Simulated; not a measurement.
# Sn2Au2Mg2, PBE: a self-consistent calculation at fixed positions

Program: an electronic-structure code (development build), plane waves with its own PAW datasets. The cell is strained, with displaced atoms. It was generated, and needn't be a real material.

## Input

Lengths are in Å, energies in eV and positions fractional. Keys for the starting density, mixing and convergence are left out.

```yaml
crystal:
  lattice:
    - [-3.221911, -0.11397, 3.21257]
    - [3.162684, -0.026964, 3.153343]
    - [0.087006, 6.353683, -0.140933]
  atoms:
    - { symbol: Sn, position: [0.004002, 0.989509, 0.000788] }
    - { symbol: Sn, position: [0.49648, 0.48548, 0.495067] }
    - { symbol: Au, position: [0.988637, 0.503637, 0.244245] }
    - { symbol: Au, position: [0.501509, 0.992778, 0.746808] }
    - { symbol: Mg, position: [0.993717, 0.99666, 0.486731] }
    - { symbol: Mg, position: [0.494108, 0.507545, 0.996528] }
kpoints:
  mp_grid: { grid: [4, 4, 3], shift: [0.5, 0.0, 0.5] }
magnetization:
  spin_polarized: false
scf:
  occupations: { method: fermi_dirac }
  lower_state_search: "off"
hamiltonian:
  pseudopotentials: { kind: paw }
  xc: pbe
basis:
  ecutwfc: 420
```

## Result

- Free energy: -42197.1315 eV per cell, -7032.8552 eV per atom (its zero depends on the PAW datasets)
- Energy extrapolated to zero smearing: -42197.0943 eV per cell
- Valence electrons: 86
- k-points at the start of the run: 24
- Spin: not polarised

Electrons near each atom are the smooth valence density's integral over a sphere (radii in Å: Sn 1.40, Au 1.40, Mg 1.40). The spheres may overlap, only waves up to 11 Å⁻¹ are summed, and the values aren't ionic charges.

| Atom | Electrons |
|---|---|
| Sn 1 | 12.35 |
| Sn 2 | 12.34 |
| Au 3 | 18.08 |
| Au 4 | 18.04 |
| Mg 5 | 9.01 |
| Mg 6 | 9.02 |

Long-wave Fourier components of the smooth valence density, as its integral over the cell times exp(-iG·r), in electrons:

| h k l | d, Å | Re | Im |
|---|---|---|---|
| 0 0 1 | 6.347 | 0.31 | -0.98 |
| 1 0 0 | 4.545 | -0.04 | 0.75 |
| 0 1 0 | 4.466 | 0.02 | 1.33 |
| 1 0 -1 | 3.787 | 3.73 | 27.7 |
| 0 1 -1 | 3.674 | 3.17 | -25.0 |
| 0 1 1 | 3.632 | 2.45 | 28.2 |
| 1 0 1 | 3.610 | 5.13 | -28.0 |
| 1 -1 0 | 3.191 | 7.00 | -1.13 |
| 1 1 0 | 3.180 | 6.96 | 0.62 |
| 0 0 2 | 3.174 | 6.93 | 0.57 |
| 1 1 -1 | 2.895 | -0.03 | -0.36 |
| 1 -1 -1 | 2.882 | 1.52 | 0.99 |
| 1 -1 1 | 2.821 | -1.86 | -0.51 |
| 1 1 1 | 2.795 | -0.16 | -1.77 |

This state isn't known to be the ground state.
